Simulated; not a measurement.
# Bi4S4Cu4Cl4, PBEsol: a self-consistent calculation at fixed positions

Program: an electronic-structure code (development build), plane waves with its own PAW datasets. The cell is a known structure type with other elements put in, at an estimated volume. It was generated, and needn't be a real material.

## Input

Lengths are in Å, energies in eV and positions fractional. Keys for the starting density, mixing and convergence are left out.

```yaml
crystal:
  lattice:
    - [6.972433, 0.0, 0.0]
    - [0.0, 12.807593, 0.0]
    - [0.0, 0.0, 4.269767]
  atoms:
    - { symbol: Bi, position: [0.10824, 0.2606, 0.0] }
    - { symbol: Bi, position: [0.89176, 0.7394, 0.0] }
    - { symbol: Bi, position: [0.60824, 0.2394, 0.0] }
    - { symbol: Bi, position: [0.39176, 0.7606, 0.0] }
    - { symbol: S, position: [0.3394, 0.1118, 0.0] }
    - { symbol: S, position: [0.6606, 0.8882, 0.0] }
    - { symbol: S, position: [0.8394, 0.3882, 0.0] }
    - { symbol: S, position: [0.1606, 0.6118, 0.0] }
    - { symbol: Cu, position: [0.2445, 0.0461, 0.5] }
    - { symbol: Cu, position: [0.7555, 0.9539, 0.5] }
    - { symbol: Cu, position: [0.7445, 0.4539, 0.5] }
    - { symbol: Cu, position: [0.2555, 0.5461, 0.5] }
    - { symbol: Cl, position: [0.3545, 0.3767, 0.5] }
    - { symbol: Cl, position: [0.6455, 0.6233, 0.5] }
    - { symbol: Cl, position: [0.8545, 0.1233, 0.5] }
    - { symbol: Cl, position: [0.1455, 0.8767, 0.5] }
kpoints:
  mp_grid: { grid: [3, 2, 4], shift: [0.0, 0.5, 0.0] }
magnetization:
  spin_polarized: false
scf:
  occupations: { method: fermi_dirac, width: 0.0718 }
  lower_state_search: "off"
hamiltonian:
  pseudopotentials: { kind: paw }
  xc: pbesol
basis:
  ecutwfc: 420
```

## Result

- Free energy: -83105.4578 eV per cell, -5194.0911 eV per atom (its zero depends on the PAW datasets)
- Energy extrapolated to zero smearing: -83105.3863 eV per cell
- Valence electrons: 188
- k-points at the start of the run: 6
- Spin: not polarised

Electrons near each atom are the smooth valence density's integral over a sphere (radii in Å: Bi 1.40, S 1.32, Cu 1.40, Cl 1.28). The spheres may overlap, only waves up to 11 Å⁻¹ are summed, and the values aren't ionic charges.

| Atom | Electrons |
|---|---|
| Bi 1 | 12.79 |
| Bi 2 | 12.79 |
| Bi 3 | 12.79 |
| Bi 4 | 12.79 |
| S 5 | 5.46 |
| S 6 | 5.46 |
| S 7 | 5.46 |
| S 8 | 5.46 |
| Cu 9 | 18.40 |
| Cu 10 | 18.40 |
| Cu 11 | 18.40 |
| Cu 12 | 18.40 |
| Cl 13 | 6.17 |
| Cl 14 | 6.17 |
| Cl 15 | 6.17 |
| Cl 16 | 6.17 |

Long-wave Fourier components of the smooth valence density, as its integral over the cell times exp(-iG·r), in electrons:

| h k l | d, Å | Re | Im |
|---|---|---|---|
| 0 2 0 | 6.404 | 13.2 | 0.00 |
| 1 1 0 | 6.124 | 2.02 | 0.00 |
| 1 -1 0 | 6.124 | 2.02 | 0.00 |
| 1 2 0 | 4.716 | -30.8 | 0.00 |
| 1 -2 0 | 4.716 | 30.8 | 0.00 |
| 0 0 1 | 4.270 | -27.3 | 0.00 |
| 1 3 0 | 3.641 | 3.66 | 0.00 |
| 1 -3 0 | 3.641 | 3.66 | 0.00 |
| 0 2 1 | 3.553 | -86.6 | 0.00 |
| 0 2 -1 | 3.553 | -86.6 | 0.00 |
| 1 1 1 | 3.502 | -16.6 | 0.00 |
| 1 1 -1 | 3.502 | -16.6 | 0.00 |
| 1 -1 1 | 3.502 | -16.6 | 0.00 |
| 1 -1 -1 | 3.502 | -16.6 | 0.00 |

This state isn't known to be the ground state.
